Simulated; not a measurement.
# Al6Ni4La2, r2SCAN: a self-consistent calculation at fixed positions

Program: an electronic-structure code (development build), plane waves with its own PAW datasets. The cell is strained, with displaced atoms. It was generated, and needn't be a real material.

## Input

Lengths are in Å, energies in eV and positions fractional. Keys for the starting density, mixing and convergence are left out.

```yaml
crystal:
  lattice:
    - [5.105236, 3.878351, -0.113036]
    - [5.013769, -3.759575, 0.036248]
    - [0.038778, 0.097898, -4.867576]
  atoms:
    - { symbol: Al, position: [0.468726, 0.911927, 0.773509] }
    - { symbol: Al, position: [0.538256, 0.076947, 0.246024] }
    - { symbol: Al, position: [0.950047, 0.484841, 0.247788] }
    - { symbol: Al, position: [0.078756, 0.534689, 0.744052] }
    - { symbol: Ni, position: [0.193566, 0.20905, 0.014059] }
    - { symbol: Ni, position: [0.773462, 0.812994, 0.485383] }
    - { symbol: Ni, position: [0.825055, 0.749359, 0.980593] }
    - { symbol: Ni, position: [0.218715, 0.188116, 0.491499] }
    - { symbol: Al, position: [0.053763, 0.950354, 0.761688] }
    - { symbol: Al, position: [0.918834, 0.063553, 0.217109] }
    - { symbol: La, position: [0.648849, 0.345076, 0.745416] }
    - { symbol: La, position: [0.349118, 0.661359, 0.271463] }
kpoints:
  mp_grid: { grid: [3, 3, 4], shift: [0.5, 0.0, 0.5] }
magnetization:
  spin_polarized: false
scf:
  occupations: { method: fermi_dirac }
  lower_state_search: "off"
hamiltonian:
  pseudopotentials: { kind: paw }
  xc: r2scan
basis:
  ecutwfc: 500
```

## Result

- Free energy: -39158.6269 eV per cell, -3263.2189 eV per atom (its zero depends on the PAW datasets)
- Energy extrapolated to zero smearing: -39158.5395 eV per cell
- Valence electrons: 112
- k-points at the start of the run: 18
- Spin: not polarised

Electrons near each atom are the smooth valence density's integral over a sphere (radii in Å: Al 1.40, Ni 1.38, La 1.40). The spheres may overlap, only waves up to 11 Å⁻¹ are summed, and the values aren't ionic charges.

| Atom | Electrons |
|---|---|
| Al 1 | 2.51 |
| Al 2 | 2.65 |
| Al 3 | 2.81 |
| Al 4 | 2.75 |
| Ni 5 | 18.20 |
| Ni 6 | 18.15 |
| Ni 7 | 18.31 |
| Ni 8 | 18.08 |
| Al 9 | 2.59 |
| Al 10 | 2.59 |
| La 11 | 8.29 |
| La 12 | 8.31 |

Long-wave Fourier components of the smooth valence density, as its integral over the cell times exp(-iG·r), in electrons:

| h k l | d, Å | Re | Im |
|---|---|---|---|
| 1 0 0 | 6.162 | 12.9 | -0.64 |
| 0 1 0 | 6.026 | 11.3 | 0.90 |
| 1 1 0 | 5.058 | -42.5 | -2.22 |
| 0 0 1 | 4.864 | -0.53 | -1.72 |
| 1 0 1 | 3.896 | -1.61 | -0.28 |
| 0 1 -1 | 3.827 | -11.4 | 1.40 |
| 1 -1 0 | 3.816 | 51.0 | -4.33 |
| 0 1 1 | 3.744 | -2.31 | -1.39 |
| 1 0 -1 | 3.744 | 16.5 | -0.21 |
| 1 1 1 | 3.532 | -2.31 | 0.19 |
| 1 1 -1 | 3.480 | 0.51 | -2.87 |
| 2 1 0 | 3.111 | -45.5 | -0.81 |
| 2 0 0 | 3.081 | -44.6 | 0.84 |
| 1 -1 1 | 3.061 | 8.12 | -7.37 |

This state isn't known to be the ground state.
